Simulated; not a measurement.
# Cs2MoCl6Ru, PBE with spin-orbit coupling: a self-consistent calculation at fixed positions

Program: an electronic-structure code (development build), plane waves with its own PAW datasets. The cell is a known structure type with other elements put in, then strained and with its atoms displaced. It was generated, and needn't be a real material.

## Input

Lengths are in Å, energies in eV and positions fractional. Keys for the starting density, mixing and convergence are left out.

```yaml
crystal:
  lattice:
    - [0.021958, 4.967182, 4.973079]
    - [5.108258, -0.082025, 5.077062]
    - [5.114741, 5.077648, -0.088508]
  atoms:
    - { symbol: Cs, position: [0.748847, 0.736086, 0.758437] }
    - { symbol: Cs, position: [0.274737, 0.249013, 0.224652] }
    - { symbol: Mo, position: [0.476528, 0.513547, 0.503033] }
    - { symbol: Cl, position: [0.264685, 0.741475, 0.739783] }
    - { symbol: Cl, position: [0.735423, 0.263962, 0.742397] }
    - { symbol: Cl, position: [0.744272, 0.228666, 0.271156] }
    - { symbol: Cl, position: [0.287397, 0.730297, 0.257907] }
    - { symbol: Cl, position: [0.725195, 0.723278, 0.271505] }
    - { symbol: Cl, position: [0.259307, 0.248158, 0.761181] }
    - { symbol: Ru, position: [0.001174, 0.970334, 0.015968] }
kpoints:
  mp_grid: { grid: [3, 3, 3], shift: [0.5, 0.5, 0.5] }
magnetization:
  noncollinear: true
  spin_orbit: true
scf:
  occupations: { method: fermi_dirac, width: 0.0515 }
hamiltonian:
  pseudopotentials: { kind: paw_fr }
  xc: pbe
basis:
  ecutwfc: 420
```

## Result

- Free energy: -28672.3452 eV per cell, -2867.2345 eV per atom (its zero depends on the PAW datasets)
- Energy extrapolated to zero smearing: -28672.2754 eV per cell
- Valence electrons: 90
- k-points at the start of the run: 14
- Spin: spinor wavefunctions, with every site's spin moment under 0.01 μB

Electrons near each atom are the smooth valence density's integral over a sphere (radii in Å: Cs 1.40, Mo 1.40, Cl 1.28, Ru 1.40). The spheres may overlap, only waves up to 11 Å⁻¹ are summed, and the values aren't ionic charges.

| Atom | Electrons |
|---|---|
| Cs 1 | 6.70 |
| Cs 2 | 6.70 |
| Mo 3 | 12.72 |
| Cl 4 | 6.29 |
| Cl 5 | 6.24 |
| Cl 6 | 6.23 |
| Cl 7 | 6.36 |
| Cl 8 | 6.31 |
| Cl 9 | 6.25 |
| Ru 10 | 14.68 |

Long-wave Fourier components of the smooth valence density, as its integral over the cell times exp(-iG·r), in electrons:

| h k l | d, Å | Re | Im |
|---|---|---|---|
| 0 0 1 | 5.942 | 1.36 | -0.97 |
| 0 1 0 | 5.932 | -0.25 | 3.35 |
| 1 1 1 | 5.805 | -0.62 | 0.60 |
| 1 0 0 | 5.771 | -2.65 | -1.54 |
| 0 1 1 | 5.100 | 23.5 | -1.81 |
| 1 1 0 | 5.067 | 23.5 | 1.98 |
| 1 0 1 | 5.061 | 23.5 | -0.28 |
| 0 1 -1 | 3.651 | 19.3 | 1.78 |
| 1 1 2 | 3.603 | 19.5 | 0.54 |
| 1 2 1 | 3.600 | 19.4 | 0.63 |
| 1 0 -1 | 3.589 | 19.3 | -0.45 |
| 1 -1 0 | 3.582 | 19.3 | 0.43 |
| 2 1 1 | 3.514 | 19.5 | 2.45 |
| 1 0 2 | 3.090 | 2.25 | -3.11 |

A later search on this cell and these settings reached a state 104 meV per atom lower, so the state above isn't the ground state.
